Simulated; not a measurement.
# ErTe, PBE +U: a self-consistent calculation at fixed positions

Program: an electronic-structure code (development build), plane waves with its own PAW datasets. The cell is a known structure type with other elements put in, then strained and with its atoms displaced. It was generated, and needn't be a real material.

## Input

Lengths are in Å, energies in eV and positions fractional. Keys for the starting density, mixing and convergence are left out.

```yaml
crystal:
  lattice:
    - [1.957101, 3.371066, -0.125883]
    - [-2.026673, 3.411233, -0.045083]
    - [-0.082926, -0.101304, 4.098138]
  atoms:
    - { symbol: Er, position: [0.342007, 0.321404, 0.486967], spin: 3.0 }
    - { symbol: Te, position: [0.985433, 0.044784, 0.996176], spin: 0.0 }
kpoints:
  mp_grid: { grid: [5, 5, 5], shift: [0.0, 0.5, 0.5] }
magnetization:
  spin_polarized: true
scf:
  occupations: { method: fermi_dirac, width: 0.0623 }
hamiltonian:
  pseudopotentials: { kind: paw }
  xc: pbe
  hubbard:
    projectors: all-electron-ortho-atomic
    sites: [{ species: Er, l: f, u_eff: 4.86 }]
basis:
  ecutwfc: 420
```

## Result

- Free energy: -19068.8457 eV per cell, -9534.4228 eV per atom (its zero depends on the PAW datasets)
- Energy extrapolated to zero smearing: -19068.8447 eV per cell
- Valence electrons: 38
- k-points at the start of the run: 63
- Spin: collinear
- Total spin moment of the cell: about 2.0 μB

Electrons near each atom are the smooth valence density's integral over a sphere (radii in Å: Er 1.40, Te 1.40). The spheres may overlap, only waves up to 11 Å⁻¹ are summed, and the values aren't ionic charges. The spin moments are the program's own, from other spheres that don't overlap.

| Atom | Electrons | Spin moment, μB |
|---|---|---|
| Er 1 | 20.14 | 2.04 |
| Te 2 | 14.35 | -0.01 |

Eigenvalues of the Hubbard occupation matrices (spin up; spin down):

- Er 1 4f: 0.99 0.99 0.99 1.00 1.00 1.00 1.00; 0.00 0.00 0.97 0.98 0.99 0.99 0.99

Long-wave Fourier components of the smooth valence density, as its integral over the cell times exp(-iG·r), in electrons:

| h k l | d, Å | Re | Im |
|---|---|---|---|
| 0 0 1 | 4.092 | -5.21 | -1.12 |
| 0 1 0 | 3.465 | 3.31 | -17.4 |
| 1 0 0 | 3.400 | 1.82 | -12.3 |
| 1 1 0 | 3.387 | 2.12 | 11.5 |
| 1 0 -1 | 2.696 | 16.8 | 11.4 |
| 1 1 -1 | 2.676 | 14.3 | -14.0 |
| 0 1 1 | 2.658 | 12.9 | 10.5 |
| 0 1 -1 | 2.631 | 14.7 | 9.12 |
| 1 1 1 | 2.547 | 15.5 | -12.0 |
| 1 0 1 | 2.540 | 14.1 | 12.4 |
| 0 0 2 | 2.046 | 16.5 | 2.01 |
| 1 -1 0 | 1.990 | 15.8 | 0.82 |
| 1 2 0 | 1.983 | 15.5 | -1.70 |
| 2 1 0 | 1.946 | 15.7 | -0.90 |

This state isn't known to be the ground state. An open f shell has many self-consistent states, and a run often ends in a higher one.
